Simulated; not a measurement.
# O8KRu4, RPBE: a self-consistent calculation at fixed positions

Program: an electronic-structure code (development build), plane waves with its own PAW datasets. The cell matches entry 1528205 of the Crystallography Open Database, at 1.014 times its volume per atom.

## Input

Lengths are in Å, energies in eV and positions fractional. Keys for the starting density, mixing and convergence are left out.

```yaml
crystal:
  lattice:
    - [0.0, 0.0, 3.141086]
    - [4.964764, -4.964764, 1.570543]
    - [4.964764, 4.964764, -1.570543]
  atoms:
    - { symbol: O, position: [0.1578, 0.388, 0.7036] }
    - { symbol: O, position: [0.5458, 0.2964, 0.388] }
    - { symbol: O, position: [0.8422, 0.612, 0.2964] }
    - { symbol: O, position: [0.4542, 0.7036, 0.612] }
    - { symbol: K, position: [0.5, 0.0, 0.0] }
    - { symbol: Ru, position: [0.1677, 0.1825, 0.5179] }
    - { symbol: Ru, position: [0.3502, 0.4821, 0.1825] }
    - { symbol: Ru, position: [0.8323, 0.8175, 0.4821] }
    - { symbol: Ru, position: [0.6498, 0.5179, 0.8175] }
    - { symbol: O, position: [0.1985, 0.9493, 0.3463] }
    - { symbol: O, position: [0.1478, 0.6537, 0.9493] }
    - { symbol: O, position: [0.8015, 0.0507, 0.6537] }
    - { symbol: O, position: [0.8522, 0.3463, 0.0507] }
kpoints:
  mp_grid: { grid: [6, 3, 3], shift: [0.5, 0.5, 0.5] }
magnetization:
  spin_polarized: false
scf:
  occupations: { method: cold, width: 0.2706 }
  lower_state_search: "off"
hamiltonian:
  pseudopotentials: { kind: paw }
  xc: rpbe
basis:
  ecutwfc: 420
```

## Result

- Free energy: -29633.2834 eV per cell, -2279.4833 eV per atom (its zero depends on the PAW datasets)
- Energy extrapolated to zero smearing: -29633.3422 eV per cell
- Valence electrons: 121
- k-points at the start of the run: 27
- Spin: not polarised

Electrons near each atom are the smooth valence density's integral over a sphere (radii in Å: O 0.95, K 1.40, Ru 1.40). The spheres may overlap, only waves up to 11 Å⁻¹ are summed, and the values aren't ionic charges.

| Atom | Electrons |
|---|---|
| O 1 | 5.73 |
| O 2 | 5.73 |
| O 3 | 5.73 |
| O 4 | 5.73 |
| K 5 | 7.84 |
| Ru 6 | 15.69 |
| Ru 7 | 15.69 |
| Ru 8 | 15.69 |
| Ru 9 | 15.69 |
| O 10 | 5.69 |
| O 11 | 5.69 |
| O 12 | 5.69 |
| O 13 | 5.69 |

Long-wave Fourier components of the smooth valence density, as its integral over the cell times exp(-iG·r), in electrons:

| h k l | d, Å | Re | Im |
|---|---|---|---|
| 0 0 1 | 7.021 | -16.5 | 0.00 |
| 0 1 0 | 7.021 | -16.5 | 0.00 |
| 0 1 1 | 4.965 | -21.1 | 0.00 |
| 0 1 -1 | 4.965 | -21.1 | 0.00 |
| 0 0 2 | 3.511 | 10.3 | 0.00 |
| 0 2 0 | 3.511 | 10.3 | 0.00 |
| 0 1 2 | 3.140 | 16.7 | 0.00 |
| 0 1 -2 | 3.140 | 31.7 | 0.00 |
| 0 2 1 | 3.140 | 31.7 | 0.00 |
| 0 2 -1 | 3.140 | 16.7 | 0.00 |
| 1 0 0 | 2.995 | -2.28 | 0.00 |
| 1 0 -1 | 2.995 | -2.28 | 0.00 |
| 1 1 0 | 2.995 | -2.28 | 0.00 |
| 1 1 -1 | 2.995 | -2.28 | 0.00 |

This state isn't known to be the ground state.
